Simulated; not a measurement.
# ThPd2Ge2, PBE: a self-consistent calculation at fixed positions

Program: an electronic-structure code (development build), plane waves with its own PAW datasets. The cell matches entry 1539345 of the Crystallography Open Database, at 1.000 times its volume per atom.

## Input

Lengths are in Å, energies in eV and positions fractional. Keys for the starting density, mixing and convergence are left out.

```yaml
crystal:
  lattice:
    - [0.0, 4.294947, 0.0]
    - [4.294947, 0.0, 0.0]
    - [2.147473, 2.147473, -5.051937]
  atoms:
    - { symbol: Th, position: [0.0, 0.0, 0.0] }
    - { symbol: Pd, position: [0.75, 0.25, 0.5] }
    - { symbol: Pd, position: [0.25, 0.75, 0.5] }
    - { symbol: Ge, position: [0.375, 0.375, 0.25] }
    - { symbol: Ge, position: [0.625, 0.625, 0.75] }
kpoints:
  mp_grid: { grid: [5, 5, 4], shift: [0.5, 0.5, 0.0] }
magnetization:
  spin_polarized: false
scf:
  occupations: { method: fermi_dirac }
  lower_state_search: "off"
hamiltonian:
  pseudopotentials: { kind: paw }
  xc: pbe
basis:
  ecutwfc: 420
```

## Result

- Free energy: -35773.3614 eV per cell, -7154.6723 eV per atom (its zero depends on the PAW datasets)
- Energy extrapolated to zero smearing: -35773.3304 eV per cell
- Valence electrons: 76
- k-points at the start of the run: 33
- Spin: not polarised

Electrons near each atom are the smooth valence density's integral over a sphere (radii in Å: Th 1.40, Pd 1.40, Ge 1.40). The spheres may overlap, only waves up to 11 Å⁻¹ are summed, and the values aren't ionic charges.

| Atom | Electrons |
|---|---|
| Th 1 | 8.48 |
| Pd 2 | 17.56 |
| Pd 3 | 17.56 |
| Ge 4 | 13.32 |
| Ge 5 | 13.32 |

Long-wave Fourier components of the smooth valence density, as its integral over the cell times exp(-iG·r), in electrons:

| h k l | d, Å | Re | Im |
|---|---|---|---|
| 0 0 1 | 5.052 | -22.8 | 0.00 |
| 0 1 0 | 3.953 | -9.73 | 0.00 |
| 0 1 1 | 3.953 | -9.73 | 0.00 |
| 1 0 0 | 3.953 | -9.73 | 0.00 |
| 1 0 1 | 3.953 | -9.73 | 0.00 |
| 1 1 1 | 3.037 | -0.29 | 0.00 |
| 1 -1 0 | 3.037 | -0.29 | 0.00 |
| 0 1 2 | 2.650 | 15.5 | 0.00 |
| 0 1 -1 | 2.650 | 15.5 | 0.00 |
| 1 0 2 | 2.650 | 15.5 | 0.00 |
| 1 0 -1 | 2.650 | 15.5 | 0.00 |
| 1 1 0 | 2.603 | 23.2 | 0.00 |
| 1 -1 1 | 2.603 | 23.2 | 0.00 |
| 1 -1 -1 | 2.603 | 23.2 | 0.00 |

This state isn't known to be the ground state.
